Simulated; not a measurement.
# LiAlGeV, a composed functional: a self-consistent calculation at fixed positions

Program: an electronic-structure code (development build), plane waves with its own PAW datasets. The cell is disordered. It was generated, and needn't be a real material.

## Input

Lengths are in Å, energies in eV and positions fractional. Keys for the starting density, mixing and convergence are left out.

```yaml
crystal:
  lattice:
    - [4.087083, 0.031682, -0.210264]
    - [-0.056945, 4.463466, 0.206159]
    - [0.97313, 0.048653, 3.642533]
  atoms:
    - { symbol: Li, position: [0.268851, 0.784875, 0.595132] }
    - { symbol: Al, position: [0.008784, 0.27269, 0.677382] }
    - { symbol: Ge, position: [0.833989, 0.947389, 0.240206] }
    - { symbol: V, position: [0.447101, 0.392736, 0.081534] }
kpoints:
  mp_grid: { grid: [5, 4, 5], shift: [0.5, 0.5, 0.0] }
magnetization:
  spin_polarized: false
scf:
  occupations: { method: cold, width: 0.0331 }
  lower_state_search: "off"
hamiltonian:
  pseudopotentials: { kind: paw }
  xc: { exchange: r2scan, correlation: pbe }
basis:
  ecutwfc: 500
```

## Result

- Free energy: -7962.4522 eV per cell, -1990.6131 eV per atom (its zero depends on the PAW datasets)
- Energy extrapolated to zero smearing: -7962.4519 eV per cell
- Valence electrons: 33
- k-points at the start of the run: 50
- Spin: not polarised

Electrons near each atom are the smooth valence density's integral over a sphere (radii in Å: Li 1.40, Al 1.40, Ge 1.40, V 1.40). The spheres may overlap, only waves up to 11 Å⁻¹ are summed, and the values aren't ionic charges.

| Atom | Electrons |
|---|---|
| Li 1 | 3.12 |
| Al 2 | 2.38 |
| Ge 3 | 13.04 |
| V 4 | 11.89 |

Long-wave Fourier components of the smooth valence density, as its integral over the cell times exp(-iG·r), in electrons:

| h k l | d, Å | Re | Im |
|---|---|---|---|
| 0 1 0 | 4.461 | 3.17 | -1.96 |
| 1 0 0 | 4.002 | -2.75 | 4.16 |
| 0 0 1 | 3.682 | 6.64 | -13.3 |
| 1 0 1 | 3.045 | 1.60 | -0.88 |
| 1 -1 0 | 3.008 | 13.2 | 3.85 |
| 1 1 0 | 2.951 | 7.89 | 15.4 |
| 0 1 1 | 2.923 | -5.20 | -11.4 |
| 0 1 -1 | 2.764 | -4.95 | 0.21 |
| 1 1 1 | 2.554 | 14.2 | 3.68 |
| 1 -1 1 | 2.478 | 11.9 | -12.4 |
| 1 0 -1 | 2.465 | -12.5 | 0.99 |
| 0 2 0 | 2.231 | 6.30 | 11.9 |
| 1 -1 -1 | 2.205 | 2.45 | 8.25 |
| 1 1 -1 | 2.114 | -8.38 | 7.45 |

This state isn't known to be the ground state.
